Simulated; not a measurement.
# Pt4Si4Ti4, a composed functional: a self-consistent calculation at fixed positions

Program: an electronic-structure code (development build), plane waves with its own PAW datasets. The cell is a known structure type with other elements put in, at an estimated volume. It was generated, and needn't be a real material.

## Input

Lengths are in Å, energies in eV and positions fractional. Keys for the starting density, mixing and convergence are left out.

```yaml
crystal:
  lattice:
    - [6.466382, 0.0, 0.0]
    - [0.0, 7.38022, 0.0]
    - [0.0, 0.0, 3.859594]
  atoms:
    - { symbol: Pt, position: [0.142, 0.5609, 0.25] }
    - { symbol: Pt, position: [0.858, 0.4391, 0.75] }
    - { symbol: Pt, position: [0.642, 0.9391, 0.25] }
    - { symbol: Pt, position: [0.358, 0.0609, 0.75] }
    - { symbol: Si, position: [0.7651, 0.6229, 0.25] }
    - { symbol: Si, position: [0.2349, 0.3771, 0.75] }
    - { symbol: Si, position: [0.2651, 0.8771, 0.25] }
    - { symbol: Si, position: [0.7349, 0.1229, 0.75] }
    - { symbol: Ti, position: [0.0212, 0.1803, 0.25] }
    - { symbol: Ti, position: [0.9788, 0.8197, 0.75] }
    - { symbol: Ti, position: [0.5212, 0.3197, 0.25] }
    - { symbol: Ti, position: [0.4788, 0.6803, 0.75] }
kpoints:
  mp_grid: { grid: [3, 3, 5], shift: [0.5, 0.5, 0.0] }
magnetization:
  spin_polarized: false
scf:
  occupations: { method: fermi_dirac }
  lower_state_search: "off"
hamiltonian:
  pseudopotentials: { kind: paw }
  xc: { exchange: r2scan, correlation: pbesol }
basis:
  ecutwfc: 500
```

## Result

- Free energy: -62809.7090 eV per cell, -5234.1424 eV per atom (its zero depends on the PAW datasets)
- Energy extrapolated to zero smearing: -62809.6558 eV per cell
- Valence electrons: 136
- k-points at the start of the run: 12
- Spin: not polarised

Electrons near each atom are the smooth valence density's integral over a sphere (radii in Å: Pt 1.40, Si 1.40, Ti 1.40). The spheres may overlap, only waves up to 11 Å⁻¹ are summed, and the values aren't ionic charges.

| Atom | Electrons |
|---|---|
| Pt 1 | 17.34 |
| Pt 2 | 17.34 |
| Pt 3 | 17.34 |
| Pt 4 | 17.34 |
| Si 5 | 3.92 |
| Si 6 | 3.92 |
| Si 7 | 3.92 |
| Si 8 | 3.92 |
| Ti 9 | 10.76 |
| Ti 10 | 10.76 |
| Ti 11 | 10.76 |
| Ti 12 | 10.76 |

Long-wave Fourier components of the smooth valence density, as its integral over the cell times exp(-iG·r), in electrons:

| h k l | d, Å | Re | Im |
|---|---|---|---|
| 1 1 0 | 4.864 | -18.6 | 0.00 |
| 1 -1 0 | 4.864 | -18.6 | 0.00 |
| 0 2 0 | 3.690 | 15.6 | 0.00 |
| 0 1 1 | 3.420 | -6.55 | 0.00 |
| 0 1 -1 | 3.420 | 6.55 | 0.00 |
| 2 0 0 | 3.233 | 14.5 | 0.00 |
| 1 2 0 | 3.205 | -22.8 | 0.00 |
| 1 -2 0 | 3.205 | 22.8 | 0.00 |
| 1 1 1 | 3.023 | 26.9 | 0.00 |
| 1 1 -1 | 3.023 | -26.9 | 0.00 |
| 1 -1 1 | 3.023 | 26.9 | 0.00 |
| 1 -1 -1 | 3.023 | -26.9 | 0.00 |
| 2 1 0 | 2.962 | 8.36 | 0.00 |
| 2 -1 0 | 2.962 | -8.36 | 0.00 |

This state isn't known to be the ground state.
